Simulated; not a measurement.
# Ir3Zr, PBE +U with spin-orbit coupling: a self-consistent calculation at fixed positions

Program: an electronic-structure code (development build), plane waves with its own PAW datasets. The cell is strained, with displaced atoms. It was generated, and needn't be a real material.

## Input

Lengths are in Å, energies in eV and positions fractional. Keys for the starting density, mixing and convergence are left out.

```yaml
crystal:
  lattice:
    - [3.984841, -0.022001, -0.088127]
    - [-0.022001, 3.807836, -0.038451]
    - [-0.088127, -0.038451, 3.842976]
  atoms:
    - { symbol: Ir, position: [0.070972, 0.535493, 0.458735], spin: 1, spin_axis: [-0.02292, -0.01, 0.99969] }
    - { symbol: Ir, position: [0.452963, 0.105374, 0.480063], spin: 1, spin_axis: [-0.02292, -0.01, 0.99969] }
    - { symbol: Ir, position: [0.52351, 0.540942, 0.997253], spin: 1, spin_axis: [-0.02292, -0.01, 0.99969] }
    - { symbol: Zr, position: [0.001537, 0.988816, 0.939453] }
kpoints:
  mp_grid: { grid: [5, 5, 5], shift: [0.0, 0.0, 0.5] }
magnetization:
  noncollinear: true
  spin_orbit: true
scf:
  occupations: { method: fermi_dirac }
hamiltonian:
  pseudopotentials: { kind: paw_fr }
  xc: pbe
  hubbard:
    projectors: all-electron-ortho-atomic
    sites: [{ species: Ir, l: d, u_eff: 1.26 }]
basis:
  ecutwfc: 420
```

## Result

- Free energy: -40083.2818 eV per cell, -10020.8205 eV per atom (its zero depends on the PAW datasets)
- Energy extrapolated to zero smearing: -40083.2388 eV per cell
- Valence electrons: 63
- k-points at the start of the run: 125
- Spin: spinor wavefunctions, with every site's spin moment under 0.01 μB

Electrons near each atom are the smooth valence density's integral over a sphere (radii in Å: Ir 1.40, Zr 1.40). The spheres may overlap, only waves up to 11 Å⁻¹ are summed, and the values aren't ionic charges.

| Atom | Electrons |
|---|---|
| Ir 1 | 16.65 |
| Ir 2 | 16.63 |
| Ir 3 | 16.43 |
| Zr 4 | 10.66 |

Eigenvalues of the Hubbard occupation matrices (spin and orbital together):

- Ir 1 5d: 0.71 0.71 0.74 0.74 0.76 0.76 0.86 0.86 0.88 0.88
- Ir 2 5d: 0.71 0.71 0.74 0.74 0.78 0.78 0.85 0.85 0.88 0.88
- Ir 3 5d: 0.71 0.71 0.75 0.75 0.78 0.78 0.87 0.87 0.88 0.88

Long-wave Fourier components of the smooth valence density, as its integral over the cell times exp(-iG·r), in electrons:

| h k l | d, Å | Re | Im |
|---|---|---|---|
| 1 0 0 | 3.982 | -5.10 | -7.22 |
| 0 0 1 | 3.840 | -4.51 | -1.56 |
| 0 1 0 | 3.807 | -6.36 | -1.10 |
| 1 0 -1 | 2.828 | -2.06 | 7.11 |
| 1 -1 0 | 2.768 | 0.28 | -4.95 |
| 1 1 0 | 2.735 | -1.94 | 5.60 |
| 0 1 -1 | 2.732 | -2.03 | 3.06 |
| 1 0 1 | 2.703 | -4.62 | 8.37 |
| 0 1 1 | 2.676 | -2.70 | 9.20 |
| 1 1 -1 | 2.278 | 20.7 | -13.1 |
| 1 -1 -1 | 2.263 | 21.4 | 0.82 |
| 1 -1 1 | 2.228 | 20.4 | 8.27 |
| 1 1 1 | 2.181 | 21.9 | -5.12 |
| 2 0 0 | 1.991 | 16.6 | -2.98 |

This state isn't known to be the ground state.
